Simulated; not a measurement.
# O6Pb2TeCu, PBE: a self-consistent calculation at fixed positions

Program: an electronic-structure code (development build), plane waves with its own PAW datasets. The cell is a known structure type with other elements put in, at an estimated volume. It was generated, and needn't be a real material.

## Input

Lengths are in Å, energies in eV and positions fractional. Keys for the starting density, mixing and convergence are left out.

```yaml
crystal:
  lattice:
    - [0.0, 3.946433, 3.946433]
    - [3.946433, 0.0, 3.946433]
    - [3.946433, 3.946433, 0.0]
  atoms:
    - { symbol: O, position: [0.7393, 0.2607, 0.2607] }
    - { symbol: O, position: [0.2607, 0.7393, 0.2607] }
    - { symbol: O, position: [0.2607, 0.7393, 0.7393] }
    - { symbol: O, position: [0.7393, 0.2607, 0.7393] }
    - { symbol: O, position: [0.2607, 0.2607, 0.7393] }
    - { symbol: O, position: [0.7393, 0.7393, 0.2607] }
    - { symbol: Pb, position: [0.25, 0.25, 0.25] }
    - { symbol: Pb, position: [0.75, 0.75, 0.75] }
    - { symbol: Te, position: [0.5, 0.5, 0.5] }
    - { symbol: Cu, position: [0.0, 0.0, 0.0], spin: 1.0 }
kpoints:
  mp_grid: { grid: [4, 4, 4], shift: [0.0, 0.0, 0.0] }
magnetization:
  spin_polarized: true
scf:
  occupations: { method: fermi_dirac, width: 0.0759 }
hamiltonian:
  pseudopotentials: { kind: paw }
  xc: pbe
basis:
  ecutwfc: 420
```

## Result

- Free energy: -40816.0327 eV per cell, -4081.6033 eV per atom (its zero depends on the PAW datasets)
- Energy extrapolated to zero smearing: -40816.0144 eV per cell
- Valence electrons: 99
- k-points at the start of the run: 8
- Spin: collinear
- Total spin moment of the cell: about 1.0 μB

Electrons near each atom are the smooth valence density's integral over a sphere (radii in Å: O 0.95, Pb 1.40, Te 1.40, Cu 1.40). The spheres may overlap, only waves up to 11 Å⁻¹ are summed, and the values aren't ionic charges. The spin moments are the program's own, from other spheres that don't overlap.

| Atom | Electrons | Spin moment, μB |
|---|---|---|
| O 1 | 5.76 | 0.05 |
| O 2 | 5.76 | 0.05 |
| O 3 | 5.76 | 0.05 |
| O 4 | 5.76 | 0.05 |
| O 5 | 5.76 | 0.05 |
| O 6 | 5.76 | 0.05 |
| Pb 7 | 11.78 | 0.00 |
| Pb 8 | 11.78 | 0.00 |
| Te 9 | 15.76 | 0.01 |
| Cu 10 | 18.72 | 0.65 |

Long-wave Fourier components of the smooth valence density, as its integral over the cell times exp(-iG·r), in electrons:

| h k l | d, Å | Re | Im |
|---|---|---|---|
| 0 1 0 | 4.557 | 2.39 | 0.00 |
| 1 0 0 | 4.557 | 2.39 | 0.00 |
| 1 1 1 | 4.557 | 2.39 | 0.00 |
| 0 0 1 | 4.557 | 2.39 | 0.00 |
| 0 1 1 | 3.946 | 18.7 | 0.00 |
| 1 0 1 | 3.946 | 18.7 | 0.00 |
| 1 1 0 | 3.946 | 18.7 | 0.00 |
| 1 1 2 | 2.791 | 27.9 | 0.00 |
| 1 2 1 | 2.791 | 27.9 | 0.00 |
| 1 -1 0 | 2.791 | 27.9 | 0.00 |
| 2 1 1 | 2.791 | 27.9 | 0.00 |
| 0 1 -1 | 2.791 | 27.9 | 0.00 |
| 1 0 -1 | 2.791 | 27.9 | 0.00 |
| 0 1 2 | 2.380 | 5.93 | 0.00 |

This state isn't known to be the ground state.
